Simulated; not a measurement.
# K2InNaF6, PBE: a self-consistent calculation at fixed positions

Program: an electronic-structure code (development build), plane waves with its own PAW datasets. The cell is a known structure type with other elements put in, at an estimated volume. It was generated, and needn't be a real material.

## Input

Lengths are in Å, energies in eV and positions fractional. Keys for the starting density, mixing and convergence are left out.

```yaml
crystal:
  lattice:
    - [0.0, 4.24562, 4.24562]
    - [4.24562, 0.0, 4.24562]
    - [4.24562, 4.24562, 0.0]
  atoms:
    - { symbol: K, position: [0.25, 0.25, 0.25] }
    - { symbol: K, position: [0.75, 0.75, 0.75] }
    - { symbol: In, position: [0.0, 0.0, 0.0] }
    - { symbol: Na, position: [0.5, 0.5, 0.5] }
    - { symbol: F, position: [0.771, 0.229, 0.229] }
    - { symbol: F, position: [0.229, 0.771, 0.229] }
    - { symbol: F, position: [0.229, 0.771, 0.771] }
    - { symbol: F, position: [0.771, 0.229, 0.771] }
    - { symbol: F, position: [0.229, 0.229, 0.771] }
    - { symbol: F, position: [0.771, 0.771, 0.229] }
kpoints:
  mp_grid: { grid: [4, 4, 4], shift: [0.0, 0.0, 0.0] }
magnetization:
  spin_polarized: false
scf:
  occupations: { method: fermi_dirac, width: 0.109 }
  lower_state_search: "off"
hamiltonian:
  pseudopotentials: { kind: paw }
  xc: pbe
basis:
  ecutwfc: 420
```

## Result

- Free energy: -15019.3583 eV per cell, -1501.9358 eV per atom (its zero depends on the PAW datasets)
- Energy extrapolated to zero smearing: -15019.3583 eV per cell
- Valence electrons: 82
- k-points at the start of the run: 8
- Spin: not polarised

Electrons near each atom are the smooth valence density's integral over a sphere (radii in Å: K 1.40, In 1.40, Na 1.40, F 0.96). The spheres may overlap, only waves up to 11 Å⁻¹ are summed, and the values aren't ionic charges.

| Atom | Electrons |
|---|---|
| K 1 | 7.80 |
| K 2 | 7.80 |
| In 3 | 12.63 |
| Na 4 | 8.41 |
| F 5 | 6.77 |
| F 6 | 6.77 |
| F 7 | 6.77 |
| F 8 | 6.77 |
| F 9 | 6.77 |
| F 10 | 6.77 |

Long-wave Fourier components of the smooth valence density, as its integral over the cell times exp(-iG·r), in electrons:

| h k l | d, Å | Re | Im |
|---|---|---|---|
| 0 0 1 | 4.902 | 7.45 | 0.00 |
| 0 1 0 | 4.902 | 7.45 | 0.00 |
| 1 0 0 | 4.902 | 7.45 | 0.00 |
| 1 1 1 | 4.902 | 7.45 | 0.00 |
| 0 1 1 | 4.246 | 17.1 | 0.00 |
| 1 0 1 | 4.246 | 17.1 | 0.00 |
| 1 1 0 | 4.246 | 17.1 | 0.00 |
| 0 1 -1 | 3.002 | 14.0 | 0.00 |
| 1 0 -1 | 3.002 | 14.0 | 0.00 |
| 1 1 2 | 3.002 | 14.0 | 0.00 |
| 1 2 1 | 3.002 | 14.0 | 0.00 |
| 1 -1 0 | 3.002 | 14.0 | 0.00 |
| 2 1 1 | 3.002 | 14.0 | 0.00 |
| 0 1 2 | 2.560 | -0.89 | 0.00 |

This state isn't known to be the ground state.
